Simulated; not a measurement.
# C3H7Cl, r2SCAN: a self-consistent calculation at fixed positions

Program: an electronic-structure code (development build), plane waves with its own PAW datasets. The system is an isolated atom, molecule or cluster in a periodic box.

## Input

Lengths are in Å, energies in eV and positions fractional. Keys for the starting density, mixing and convergence are left out.

```yaml
crystal:
  lattice:
    - [14.081282, 0.0, 0.0]
    - [0.0, 13.567993, 0.0]
    - [0.0, 0.0, 15.086332]
  atoms:
    - { symbol: C, position: [0.542829899, 0.510919559, 0.579001905] }
    - { symbol: C, position: [0.473535341, 0.46873653, 0.515818566] }
    - { symbol: C, position: [0.459569919, 0.537223067, 0.44366755] }
    - { symbol: H, position: [0.529191046, 0.583741781, 0.590923673] }
    - { symbol: H, position: [0.615978546, 0.502497492, 0.557392276] }
    - { symbol: H, position: [0.53953922, 0.471890586, 0.641562029] }
    - { symbol: H, position: [0.500152104, 0.398549317, 0.489424565] }
    - { symbol: H, position: [0.407662264, 0.457749017, 0.547780456] }
    - { symbol: H, position: [0.531850498, 0.54713982, 0.409786487] }
    - { symbol: H, position: [0.428330769, 0.601450683, 0.458775892] }
    - { symbol: Cl, position: [0.384021454, 0.484219778, 0.358437971] }
kpoints:
  mp_grid: { grid: [1, 1, 1], shift: [0.0, 0.0, 0.0] }
magnetization:
  spin_polarized: false
scf:
  occupations: { method: fixed }
  lower_state_search: "off"
hamiltonian:
  pseudopotentials: { kind: paw }
  xc: r2scan
basis:
  ecutwfc: 500
```

## Result

- Free energy: -1952.0217 eV per cell, -177.4565 eV per atom (its zero depends on the PAW datasets)
- Valence electrons: 26
- k-points at the start of the run: 1
- Spin: not polarised

Electrons near each atom are the smooth valence density's integral over a sphere (radii in Å: C 1.06, H 0.66, Cl 1.28). The spheres may overlap, only waves up to 11 Å⁻¹ are summed, and the values aren't ionic charges.

| Atom | Electrons |
|---|---|
| C 1 | 4.80 |
| C 2 | 4.90 |
| C 3 | 4.63 |
| H 4 | 0.97 |
| H 5 | 0.89 |
| H 6 | 0.89 |
| H 7 | 0.88 |
| H 8 | 0.93 |
| H 9 | 0.82 |
| H 10 | 1.01 |
| Cl 11 | 6.33 |

Long-wave Fourier components of the smooth valence density, as its integral over the cell times exp(-iG·r), in electrons:

| h k l | d, Å | Re | Im |
|---|---|---|---|
| 0 0 1 | 15.086 | -21.3 | -3.43 |
| 1 0 0 | 14.081 | -22.7 | -4.89 |
| 0 1 0 | 13.568 | -24.5 | 0.05 |
| 1 0 1 | 10.294 | 14.3 | 5.41 |
| 1 0 -1 | 10.294 | 23.5 | 1.19 |
| 0 1 1 | 10.088 | 19.9 | 3.08 |
| 0 1 -1 | 10.088 | 20.1 | -3.37 |
| 1 1 0 | 9.770 | 20.9 | 4.43 |
| 1 -1 0 | 9.770 | 21.8 | 4.77 |
| 1 1 1 | 8.201 | -13.0 | -4.73 |
| 1 1 -1 | 8.201 | -21.8 | -1.01 |
| 1 -1 1 | 8.201 | -13.6 | -5.37 |
| 1 -1 -1 | 8.201 | -22.4 | -1.19 |
| 0 0 2 | 7.543 | 10.7 | 3.31 |

This state isn't known to be the ground state.
